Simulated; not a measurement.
# Lu2Cr2O8, PBE: a self-consistent calculation at fixed positions

Program: an electronic-structure code (development build), plane waves with its own PAW datasets. The cell matches entry 1008142 of the Crystallography Open Database, at 0.997 times its volume per atom.

## Input

Lengths are in Å, energies in eV and positions fractional. Keys for the starting density, mixing and convergence are left out.

```yaml
crystal:
  lattice:
    - [-3.50969293, 3.50969293, 3.09664098]
    - [3.50969293, -3.50969293, 3.09664098]
    - [3.50969293, 3.50969293, -3.09664098]
  atoms:
    - { symbol: Lu, position: [0.0, 0.0, 0.0] }
    - { symbol: Lu, position: [0.75, 0.25, 0.5] }
    - { symbol: Cr, position: [0.5, 0.5, 0.0] }
    - { symbol: Cr, position: [0.25, 0.75, 0.5] }
    - { symbol: O, position: [0.514, 0.332, 0.182] }
    - { symbol: O, position: [0.082, 0.4, 0.318] }
    - { symbol: O, position: [0.15, 0.332, 0.818] }
    - { symbol: O, position: [0.082, 0.764, 0.682] }
    - { symbol: O, position: [0.236, 0.918, 0.318] }
    - { symbol: O, position: [0.668, 0.486, 0.818] }
    - { symbol: O, position: [0.6, 0.918, 0.682] }
    - { symbol: O, position: [0.668, 0.85, 0.182] }
kpoints:
  mp_grid: { grid: [4, 4, 4], shift: [0.0, 0.0, 0.0] }
magnetization:
  spin_polarized: true
scf:
  occupations: { method: fermi_dirac }
hamiltonian:
  pseudopotentials: { kind: paw }
  xc: pbe
basis:
  ecutwfc: 420
```

## Result

- Free energy: -40770.6509 eV per cell, -3397.5542 eV per atom (its zero depends on the PAW datasets)
- Energy extrapolated to zero smearing: -40770.5607 eV per cell
- Valence electrons: 126
- k-points at the start of the run: 13
- Spin: collinear
- Total spin moment of the cell: about 1.9 μB

Electrons near each atom are the smooth valence density's integral over a sphere (radii in Å: Lu 1.40, Cr 1.40, O 0.95). The spheres may overlap, only waves up to 11 Å⁻¹ are summed, and the values aren't ionic charges. The spin moments are the program's own, from other spheres that don't overlap.

| Atom | Electrons | Spin moment, μB |
|---|---|---|
| Lu 1 | 22.89 | 0.01 |
| Lu 2 | 22.89 | 0.01 |
| Cr 3 | 16.91 | 0.68 |
| Cr 4 | 16.91 | 0.68 |
| O 5 | 5.79 | 0.01 |
| O 6 | 5.79 | 0.01 |
| O 7 | 5.79 | 0.01 |
| O 8 | 5.79 | 0.01 |
| O 9 | 5.79 | 0.01 |
| O 10 | 5.79 | 0.01 |
| O 11 | 5.79 | 0.01 |
| O 12 | 5.79 | 0.01 |

Long-wave Fourier components of the smooth valence density, as its integral over the cell times exp(-iG·r), in electrons:

| h k l | d, Å | Re | Im |
|---|---|---|---|
| 0 1 0 | 4.644 | 7.32 | -7.32 |
| 0 1 -1 | 4.644 | 7.32 | 7.32 |
| 1 0 0 | 4.644 | 7.32 | 7.32 |
| 1 0 -1 | 4.644 | 7.32 | -7.32 |
| 1 -1 -1 | 3.510 | 64.0 | 0.00 |
| 1 -1 1 | 3.510 | 64.0 | 0.00 |
| 0 1 1 | 2.800 | 0.75 | 0.75 |
| 1 -2 0 | 2.800 | 0.75 | -0.75 |
| 1 -2 1 | 2.800 | 0.75 | 0.75 |
| 2 -1 -1 | 2.800 | 0.75 | 0.75 |
| 0 1 -2 | 2.800 | 0.75 | -0.75 |
| 1 0 1 | 2.800 | 0.75 | -0.75 |
| 1 0 -2 | 2.800 | 0.75 | 0.75 |
| 2 -1 0 | 2.800 | 0.75 | -0.75 |

This state isn't known to be the ground state.
